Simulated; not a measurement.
# Ga4Te4Cl4, r2SCAN: a self-consistent calculation at fixed positions

Program: an electronic-structure code (development build), plane waves with its own PAW datasets. The cell is a crystal's, with a point defect. It was generated, and needn't be a real material.

## Input

Lengths are in Å, energies in eV and positions fractional. Keys for the starting density, mixing and convergence are left out.

```yaml
crystal:
  lattice:
    - [5.632704, 0.021876, 0.030607]
    - [0.054078, 14.074594, 0.044689]
    - [0.02135, 0.01261, 3.965788]
  atoms:
    - { symbol: Ga, position: [0.017154, 0.314092, 0.992543] }
    - { symbol: Ga, position: [0.97483, 0.687393, 0.998218] }
    - { symbol: Te, position: [0.522974, 0.18627, 0.501088] }
    - { symbol: Ga, position: [0.480656, 0.813854, 0.504336] }
    - { symbol: Cl, position: [0.266581, 0.428564, 0.997601] }
    - { symbol: Cl, position: [0.7352, 0.572864, 0.996898] }
    - { symbol: Cl, position: [0.76377, 0.072867, 0.502105] }
    - { symbol: Cl, position: [0.241919, 0.932181, 0.502372] }
    - { symbol: Te, position: [0.248469, 0.15427, 0.007476] }
    - { symbol: Ga, position: [0.754134, 0.846012, 0.993356] }
    - { symbol: Te, position: [0.733348, 0.343582, 0.502658] }
    - { symbol: Te, position: [0.250873, 0.654582, 0.496772] }
kpoints:
  mp_grid: { grid: [3, 2, 5], shift: [0.5, 0.5, 0.0] }
magnetization:
  spin_polarized: false
scf:
  occupations: { method: fermi_dirac }
  lower_state_search: "off"
hamiltonian:
  pseudopotentials: { kind: paw }
  xc: r2scan
total_charge: 2
basis:
  ecutwfc: 500
```

## Result

- Free energy: -47488.5316 eV per cell, -3957.3776 eV per atom (its zero depends on the PAW datasets)
- Energy extrapolated to zero smearing: -47488.4628 eV per cell
- Valence electrons: 142
- k-points at the start of the run: 15
- Spin: not polarised

Electrons near each atom are the smooth valence density's integral over a sphere (radii in Å: Ga 1.40, Te 1.40, Cl 1.28). The spheres may overlap, only waves up to 11 Å⁻¹ are summed, and the values aren't ionic charges.

| Atom | Electrons |
|---|---|
| Ga 1 | 12.21 |
| Ga 2 | 12.26 |
| Te 3 | 14.57 |
| Ga 4 | 12.15 |
| Cl 5 | 6.19 |
| Cl 6 | 6.22 |
| Cl 7 | 6.37 |
| Cl 8 | 6.23 |
| Te 9 | 14.27 |
| Ga 10 | 11.70 |
| Te 11 | 14.20 |
| Te 12 | 14.11 |

Long-wave Fourier components of the smooth valence density, as its integral over the cell times exp(-iG·r), in electrons:

| h k l | d, Å | Re | Im |
|---|---|---|---|
| 0 1 0 | 14.074 | -0.26 | -4.95 |
| 0 2 0 | 7.037 | -39.1 | -3.92 |
| 1 0 0 | 5.632 | -3.19 | -1.18 |
| 1 1 0 | 5.243 | -13.6 | 1.54 |
| 1 -1 0 | 5.215 | -16.8 | -3.71 |
| 0 3 0 | 4.691 | 0.54 | 0.37 |
| 1 2 0 | 4.414 | -22.7 | -0.99 |
| 1 -2 0 | 4.381 | 24.4 | -0.70 |
| 0 0 1 | 3.966 | -2.41 | 1.09 |
| 0 1 1 | 3.823 | -8.31 | 0.01 |
| 0 1 -1 | 3.811 | -7.68 | 0.32 |
| 1 3 0 | 3.618 | 35.3 | 0.11 |
| 1 -3 0 | 3.591 | 36.3 | 1.13 |
| 0 4 0 | 3.518 | -35.0 | 1.11 |

This state isn't known to be the ground state.
